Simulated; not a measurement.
# O6Ti2Co2, PBE +U: a self-consistent calculation at fixed positions

Program: an electronic-structure code (development build), plane waves with its own PAW datasets. The cell is a slab in vacuum. It was generated, and needn't be a real material.

## Input

Lengths are in Å, energies in eV and positions fractional. Keys for the starting density, mixing and convergence are left out.

```yaml
crystal:
  lattice:
    - [5.560715, 0.0, 0.0]
    - [0.99609, 7.469858, 0.0]
    - [0.0, 0.0, 19.00122098]
  atoms:
    - { symbol: O, position: [0.286343, 0.323021, 0.45488294] }
    - { symbol: O, position: [0.619637, 0.027687, 0.44733967] }
    - { symbol: O, position: [0.923258, 0.69193, 0.46165794] }
    - { symbol: O, position: [0.081791, 0.032969, 0.49400673] }
    - { symbol: O, position: [0.784628, 0.354305, 0.50193034] }
    - { symbol: O, position: [0.492974, 0.650656, 0.48585741] }
    - { symbol: Ti, position: [0.765113, 0.62402, 0.53827856] }
    - { symbol: Ti, position: [0.119255, 0.25307, 0.5402479] }
    - { symbol: Co, position: [0.135337, 0.780236, 0.5396308] }
    - { symbol: Co, position: [0.72064, 0.096097, 0.55266033] }
kpoints:
  mp_grid: { grid: [3, 3, 1], shift: [0.5, 0.5, 0.0] }
magnetization:
  spin_polarized: true
scf:
  occupations: { method: fermi_dirac }
hamiltonian:
  pseudopotentials: { kind: paw }
  xc: pbe
  hubbard:
    projectors: all-electron-ortho-atomic
    sites:
      - { species: Co, l: d, u_eff: 6.1 }
      - { species: Ti, l: d, u_eff: 5.64 }
efield:
  axis: 3
  dipole_correction: true
  amplitude: 0.278
basis:
  ecutwfc: 420
```

## Result

- Free energy: -18630.4224 eV per cell, -1863.0422 eV per atom (its zero depends on the PAW datasets)
- Energy extrapolated to zero smearing: -18630.3716 eV per cell
- Valence electrons: 94
- k-points at the start of the run: 5
- Spin: collinear
- Total spin moment of the cell: about 2.0 μB

Electrons near each atom are the smooth valence density's integral over a sphere (radii in Å: O 0.95, Ti 1.40, Co 1.39). The spheres may overlap, only waves up to 11 Å⁻¹ are summed, and the values aren't ionic charges. The spin moments are the program's own, from other spheres that don't overlap.

| Atom | Electrons | Spin moment, μB |
|---|---|---|
| O 1 | 5.29 | 0.96 |
| O 2 | 5.14 | 1.42 |
| O 3 | 5.54 | -0.04 |
| O 4 | 5.56 | 0.19 |
| O 5 | 5.52 | 0.11 |
| O 6 | 5.52 | 0.02 |
| Ti 7 | 11.59 | 0.00 |
| Ti 8 | 11.11 | -0.62 |
| Co 9 | 16.03 | -2.54 |
| Co 10 | 15.87 | 2.60 |

Long-wave Fourier components of the smooth valence density, as the integral over the cell of the density times exp(-iG·r), in electrons:

| h k l | d, Å | Re | Im |
|---|---|---|---|
| 0 0 1 | 19.001 | -90.0 | 9.26 |
| 0 0 2 | 9.501 | 79.0 | -17.0 |
| 0 1 0 | 7.470 | 8.12 | 1.65 |
| 0 1 1 | 6.952 | -7.46 | 0.78 |
| 0 1 -1 | 6.952 | -7.23 | -4.49 |
| 0 0 3 | 6.334 | -62.9 | 22.4 |
| 0 1 2 | 5.872 | 5.49 | -2.49 |
| 0 1 -2 | 5.872 | 4.90 | 7.26 |
| 1 0 0 | 5.512 | 15.6 | 10.0 |
| 1 0 1 | 5.294 | -17.7 | -4.98 |
| 1 0 -1 | 5.294 | -12.5 | -13.7 |
| 0 1 3 | 4.831 | -2.72 | 3.33 |
| 0 1 -3 | 4.831 | -1.54 | -9.49 |
| 1 0 2 | 4.768 | 18.5 | -0.73 |

This state isn't known to be the ground state.
